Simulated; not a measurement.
# AuDy2Si4Al6, r2SCAN: a self-consistent calculation at fixed positions

Program: an electronic-structure code (development build), plane waves with its own PAW datasets. The cell is a slab in vacuum. It was generated, and needn't be a real material.

## Input

Lengths are in Å, energies in eV and positions fractional. Keys for the starting density, mixing and convergence are left out.

```yaml
crystal:
  lattice:
    - [17.236845, 0.0, 0.0]
    - [0.545402, -4.212486, 0.0]
    - [0.0, 0.0, 15.43087]
  atoms:
    - { symbol: Au, position: [0.992189, 0.618401, 0.184576] }
    - { symbol: Dy, position: [0.291694, 0.467644, 0.040275] }
    - { symbol: Dy, position: [0.697473, 0.262169, 0.090477] }
    - { symbol: Si, position: [0.394292, 0.394372, 0.220774] }
    - { symbol: Si, position: [0.576923, 0.861105, 0.154931] }
    - { symbol: Si, position: [0.199589, 0.014021, 0.125193] }
    - { symbol: Si, position: [0.798765, 0.695253, 0.016079] }
    - { symbol: Al, position: [0.051978, 0.063697, 0.112311] }
    - { symbol: Al, position: [0.9561, 0.597898, 0.02258] }
    - { symbol: Al, position: [0.149583, 0.523228, 0.207957] }
    - { symbol: Al, position: [0.833601, 0.67128, 0.166764] }
    - { symbol: Al, position: [0.435547, 0.857034, 0.14239] }
    - { symbol: Al, position: [0.54333, 0.29152, 0.23597] }
kpoints:
  mp_grid: { grid: [1, 4, 1], shift: [0.5, 0.0, 0.0] }
magnetization:
  spin_polarized: false
scf:
  occupations: { method: fermi_dirac }
  lower_state_search: standard
hamiltonian:
  pseudopotentials: { kind: paw }
  xc: r2scan
basis:
  ecutwfc: 500
```

## Result

- Free energy: -40180.8970 eV per cell, -3090.8382 eV per atom (its zero depends on the PAW datasets)
- Energy extrapolated to zero smearing: -40180.4570 eV per cell
- Valence electrons: 93
- k-points at the start of the run: 3
- Spin: not polarised

Electrons near each atom are the smooth valence density's integral over a sphere (radii in Å: Au 1.40, Dy 1.40, Si 1.40, Al 1.40). The spheres may overlap, only waves up to 11 Å⁻¹ are summed, and the values aren't ionic charges.

| Atom | Electrons |
|---|---|
| Au 1 | 17.92 |
| Dy 2 | 17.75 |
| Dy 3 | 17.74 |
| Si 4 | 3.09 |
| Si 5 | 3.36 |
| Si 6 | 3.25 |
| Si 7 | 3.13 |
| Al 8 | 1.95 |
| Al 9 | 1.77 |
| Al 10 | 1.82 |
| Al 11 | 1.86 |
| Al 12 | 2.00 |
| Al 13 | 2.01 |

Long-wave Fourier components of the smooth valence density, as its integral over the cell times exp(-iG·r), in electrons:

| h k l | d, Å | Re | Im |
|---|---|---|---|
| 1 0 0 | 17.094 | 6.44 | -0.26 |
| 0 0 1 | 15.431 | 61.1 | -55.0 |
| 1 0 1 | 11.454 | 2.86 | -8.25 |
| 1 0 -1 | 11.454 | -1.52 | 7.18 |
| 2 0 0 | 8.547 | -9.84 | 0.28 |
| 0 0 2 | 7.715 | 7.13 | -55.7 |
| 2 0 1 | 7.477 | -23.2 | -6.35 |
| 2 0 -1 | 7.477 | -16.6 | 8.49 |
| 1 0 2 | 7.032 | -5.50 | -8.08 |
| 1 0 -2 | 7.032 | -15.7 | 0.94 |
| 2 0 2 | 5.727 | -38.4 | 10.1 |
| 2 0 -2 | 5.727 | -26.5 | -2.17 |
| 3 0 0 | 5.698 | 35.3 | 3.93 |
| 3 0 1 | 5.345 | 25.5 | -16.1 |

This state isn't known to be the ground state.
